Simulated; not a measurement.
# TlCl, a composed functional: a self-consistent calculation at fixed positions

Program: an electronic-structure code (development build), plane waves with its own PAW datasets. The cell is a known structure type with other elements put in, then strained and with its atoms displaced. It was generated, and needn't be a real material.

## Input

Lengths are in Å, energies in eV and positions fractional. Keys for the starting density, mixing and convergence are left out.

```yaml
crystal:
  lattice:
    - [3.881128, 0.007008, -0.014698]
    - [0.007008, 3.762162, -0.033252]
    - [-0.014698, -0.033252, 3.930347]
  atoms:
    - { symbol: Tl, position: [0.988818, 0.995176, 0.001223] }
    - { symbol: Cl, position: [0.490621, 0.49823, 0.495705] }
kpoints:
  mp_grid: { grid: [5, 5, 5], shift: [0.5, 0.5, 0.5] }
magnetization:
  spin_polarized: false
scf:
  occupations: { method: fermi_dirac }
  lower_state_search: "off"
hamiltonian:
  pseudopotentials: { kind: paw }
  xc:
    exchange: { pbe: { weight: 1.0, kappa: 0.651, mu: 0.2168 } }
    correlation: { pbe: { weight: 1.0, beta: 0.069 } }
basis:
  ecutwfc: 420
```

## Result

- Free energy: -12510.5777 eV per cell, -6255.2889 eV per atom (its zero depends on the PAW datasets)
- Energy extrapolated to zero smearing: -12510.5777 eV per cell
- Valence electrons: 20
- k-points at the start of the run: 63
- Spin: not polarised

Electrons near each atom are the smooth valence density's integral over a sphere (radii in Å: Tl 1.40, Cl 1.28). The spheres may overlap, only waves up to 11 Å⁻¹ are summed, and the values aren't ionic charges.

| Atom | Electrons |
|---|---|
| Tl 1 | 11.11 |
| Cl 2 | 6.15 |

Long-wave Fourier components of the smooth valence density, as its integral over the cell times exp(-iG·r), in electrons:

| h k l | d, Å | Re | Im |
|---|---|---|---|
| 0 0 1 | 3.930 | 3.91 | -0.20 |
| 1 0 0 | 3.881 | 3.88 | 0.33 |
| 0 1 0 | 3.762 | 3.83 | 0.20 |
| 1 0 -1 | 2.772 | 9.43 | 0.59 |
| 1 0 1 | 2.751 | 9.32 | 0.66 |
| 0 1 -1 | 2.741 | 9.30 | 0.19 |
| 1 1 0 | 2.706 | 9.10 | 0.82 |
| 1 -1 0 | 2.696 | 9.08 | 0.39 |
| 0 1 1 | 2.694 | 9.07 | 0.25 |
| 1 1 -1 | 2.247 | 2.80 | 0.43 |
| 1 -1 1 | 2.231 | 2.81 | 0.01 |
| 1 -1 -1 | 2.216 | 2.78 | 0.18 |
| 1 1 1 | 2.211 | 2.77 | 0.25 |
| 0 0 2 | 1.965 | 4.98 | 0.01 |

This state isn't known to be the ground state.
